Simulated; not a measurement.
# Ge2Au2Y2, revPBE: a self-consistent calculation at fixed positions

Program: an electronic-structure code (development build), plane waves with its own PAW datasets. The cell is a slab in vacuum. It was generated, and needn't be a real material.

## Input

Lengths are in Å, energies in eV and positions fractional. Keys for the starting density, mixing and convergence are left out.

```yaml
crystal:
  lattice:
    - [4.375479, 0.0, 0.0]
    - [2.19023, -3.786571, 0.0]
    - [0.0, 0.0, 23.68489408]
  atoms:
    - { symbol: Ge, position: [0.336408, 0.339198, 0.35887853] }
    - { symbol: Ge, position: [0.667901, 0.66211, 0.51257133] }
    - { symbol: Au, position: [0.335801, 0.329959, 0.48766434] }
    - { symbol: Au, position: [0.675626, 0.653774, 0.64112147] }
    - { symbol: "Y", position: [0.994143, 0.002157, 0.42458243] }
    - { symbol: "Y", position: [0.009025, 0.992815, 0.57656144] }
kpoints:
  mp_grid: { grid: [5, 5, 1], shift: [0.0, 0.0, 0.0] }
magnetization:
  spin_polarized: false
scf:
  occupations: { method: fermi_dirac }
  lower_state_search: "off"
hamiltonian:
  pseudopotentials: { kind: paw }
  xc: revpbe
efield:
  axis: 3
  dipole_correction: true
  amplitude: 0.018
basis:
  ecutwfc: 420
```

## Result

- Free energy: -42625.6101 eV per cell, -7104.2683 eV per atom (its zero depends on the PAW datasets)
- Energy extrapolated to zero smearing: -42625.5410 eV per cell
- Valence electrons: 88
- k-points at the start of the run: 13
- Spin: not polarised

Electrons near each atom are the smooth valence density's integral over a sphere (radii in Å: Ge 1.40, Au 1.40, Y 1.40). The spheres may overlap, only waves up to 11 Å⁻¹ are summed, and the values aren't ionic charges.

| Atom | Electrons |
|---|---|
| Ge 1 | 12.64 |
| Ge 2 | 13.16 |
| Au 3 | 18.09 |
| Au 4 | 17.81 |
| Y 5 | 8.89 |
| Y 6 | 8.82 |

Long-wave Fourier components of the smooth valence density, as its integral over the cell times exp(-iG·r), in electrons:

| h k l | d, Å | Re | Im |
|---|---|---|---|
| 0 0 1 | 23.685 | -72.5 | 3.53 |
| 0 0 2 | 11.842 | 37.0 | -4.04 |
| 0 0 3 | 7.895 | -5.32 | 1.11 |
| 0 0 4 | 5.921 | -4.78 | 2.88 |
| 0 0 5 | 4.737 | -6.40 | -5.00 |
| 0 0 6 | 3.947 | 23.7 | 4.19 |
| 1 1 0 | 3.790 | -10.7 | -0.08 |
| 1 0 0 | 3.788 | -11.3 | 0.64 |
| 0 1 0 | 3.787 | -13.0 | -0.37 |
| 1 1 1 | 3.742 | 26.5 | -2.08 |
| 1 1 -1 | 3.742 | -10.7 | 0.38 |
| 1 0 1 | 3.740 | -9.66 | 0.13 |
| 1 0 -1 | 3.740 | 26.4 | 0.91 |
| 0 1 1 | 3.739 | -8.28 | -0.36 |

This state isn't known to be the ground state.
